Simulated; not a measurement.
# BaP2O8Hf, PBE: a self-consistent calculation at fixed positions

Program: an electronic-structure code (development build), plane waves with its own PAW datasets. The cell is a slab in vacuum. It was generated, and needn't be a real material.

## Input

Lengths are in Å, energies in eV and positions fractional. Keys for the starting density, mixing and convergence are left out.

```yaml
crystal:
  lattice:
    - [5.138058, 0.0, 0.0]
    - [0.002214, 7.737745, 0.0]
    - [0.0, 0.0, 19.07875307]
  atoms:
    - { symbol: Ba, position: [0.748788, 0.001429, 0.50422434] }
    - { symbol: P, position: [0.246114, 0.728066, 0.57971335] }
    - { symbol: P, position: [0.250956, 0.266593, 0.42264] }
    - { symbol: O, position: [0.245379, 0.931833, 0.57889496] }
    - { symbol: O, position: [0.240852, 0.072715, 0.42436353] }
    - { symbol: Hf, position: [0.742575, 0.499751, 0.50240728] }
    - { symbol: O, position: [0.010312, 0.664906, 0.54092907] }
    - { symbol: O, position: [0.745432, 0.663206, 0.41953086] }
    - { symbol: O, position: [0.481581, 0.666338, 0.54150685] }
    - { symbol: O, position: [0.746218, 0.330984, 0.58046914] }
    - { symbol: O, position: [0.488683, 0.333171, 0.46077937] }
    - { symbol: O, position: [0.016899, 0.337007, 0.46074845] }
kpoints:
  mp_grid: { grid: [4, 3, 1], shift: [0.5, 0.5, 0.0] }
magnetization:
  spin_polarized: false
scf:
  occupations: { method: fermi_dirac }
hamiltonian:
  pseudopotentials: { kind: paw }
  xc: pbe
basis:
  ecutwfc: 420
efield:
  axis: 3
  dipole_correction: true
```

## Result

- Free energy: -27724.7874 eV per cell, -2310.3990 eV per atom (its zero depends on the PAW datasets)
- Energy extrapolated to zero smearing: -27724.6743 eV per cell
- Valence electrons: 94
- k-points at the start of the run: 6
- Spin: not polarised

Electrons near each atom are the smooth valence density's integral over a sphere (radii in Å: Ba 1.40, P 1.39, O 0.95, Hf 1.40). The spheres may overlap, only waves up to 11 Å⁻¹ are summed, and the values aren't ionic charges.

| Atom | Electrons |
|---|---|
| Ba 1 | 7.27 |
| P 2 | 8.49 |
| P 3 | 8.72 |
| O 4 | 5.74 |
| O 5 | 5.83 |
| Hf 6 | 24.77 |
| O 7 | 5.97 |
| O 8 | 5.47 |
| O 9 | 5.99 |
| O 10 | 5.51 |
| O 11 | 5.96 |
| O 12 | 5.95 |

Long-wave Fourier components of the smooth valence density, as its integral over the cell times exp(-iG·r), in electrons:

| h k l | d, Å | Re | Im |
|---|---|---|---|
| 0 0 1 | 19.079 | -87.9 | 0.96 |
| 0 0 2 | 9.539 | 71.4 | -1.67 |
| 0 1 0 | 7.738 | -24.0 | -0.35 |
| 0 1 1 | 7.170 | 18.1 | 0.35 |
| 0 1 -1 | 7.170 | 29.7 | 0.45 |
| 0 0 3 | 6.360 | -49.5 | 2.00 |
| 0 1 2 | 6.009 | -12.8 | -0.34 |
| 0 1 -2 | 6.009 | -34.1 | -0.70 |
| 1 0 0 | 5.138 | -0.80 | 20.1 |
| 1 0 1 | 4.961 | 0.49 | -20.6 |
| 1 0 -1 | 4.961 | 1.13 | -20.5 |
| 0 1 3 | 4.913 | 8.65 | 0.21 |
| 0 1 -3 | 4.913 | 36.7 | 1.06 |
| 0 0 4 | 4.770 | 27.8 | -1.99 |

This state isn't known to be the ground state.
